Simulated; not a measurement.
# Al2PbZn2, a composed functional: a self-consistent calculation at fixed positions

Program: an electronic-structure code (development build), plane waves with its own PAW datasets. The cell is a known structure type with other elements put in, at an estimated volume. It was generated, and needn't be a real material.

## Input

Lengths are in Å, energies in eV and positions fractional. Keys for the starting density, mixing and convergence are left out.

```yaml
crystal:
  lattice:
    - [0.0, 4.311032, 0.0]
    - [4.311032, 0.0, 0.0]
    - [2.155516, 2.155516, -5.531922]
  atoms:
    - { symbol: Al, position: [0.75, 0.25, 0.5] }
    - { symbol: Al, position: [0.25, 0.75, 0.5] }
    - { symbol: Pb, position: [0.0, 0.0, 0.0] }
    - { symbol: Zn, position: [0.378, 0.378, 0.244] }
    - { symbol: Zn, position: [0.622, 0.622, 0.756] }
kpoints:
  mp_grid: { grid: [3, 3, 2], shift: [0, 0, 0] }
magnetization:
  spin_polarized: false
scf:
  occupations: { method: fermi_dirac }
hamiltonian:
  pseudopotentials: { kind: paw }
  xc: { exchange: pbe, correlation: pbe, exx: { coeff: 0.214 } }
basis:
  ecutwfc: 420
```

## Result

The hybrid ran on the mesh above. Its free energy and density were then corrected to a 5×5×3 mesh, by adding the change that a PBE run showed between the two meshes.

- Free energy: -19619.9680 eV per cell, -3923.9936 eV per atom (its zero depends on the PAW datasets)
- Valence electrons: 44
- k-points at the start of the run: 8
- Spin: not polarised

Electrons near each atom are the smooth valence density's integral over a sphere (radii in Å: Al 1.40, Pb 1.40, Zn 1.40). The spheres may overlap, only waves up to 11 Å⁻¹ are summed, and the values aren't ionic charges.

| Atom | Electrons |
|---|---|
| Al 1 | 2.04 |
| Al 2 | 2.04 |
| Pb 3 | 11.88 |
| Zn 4 | 11.36 |
| Zn 5 | 11.36 |

Long-wave Fourier components of the smooth valence density, as its integral over the cell times exp(-iG·r), in electrons:

| h k l | d, Å | Re | Im |
|---|---|---|---|
| 0 0 1 | 5.532 | 8.37 | 0.00 |
| 0 1 0 | 4.017 | -4.37 | 0.00 |
| 0 1 1 | 4.017 | -4.39 | 0.00 |
| 1 0 0 | 4.017 | -4.37 | 0.00 |
| 1 0 1 | 4.017 | -4.39 | 0.00 |
| 1 1 1 | 3.048 | 23.6 | 0.00 |
| 1 -1 0 | 3.048 | 23.6 | 0.00 |
| 0 1 2 | 2.802 | 17.8 | 0.00 |
| 0 1 -1 | 2.802 | 17.8 | 0.00 |
| 1 0 2 | 2.802 | 17.8 | 0.00 |
| 1 0 -1 | 2.802 | 17.8 | 0.00 |
| 0 0 2 | 2.766 | -8.57 | 0.00 |
| 1 1 0 | 2.670 | 7.49 | 0.00 |
| 1 1 2 | 2.670 | 7.51 | 0.00 |

This state isn't known to be the ground state.
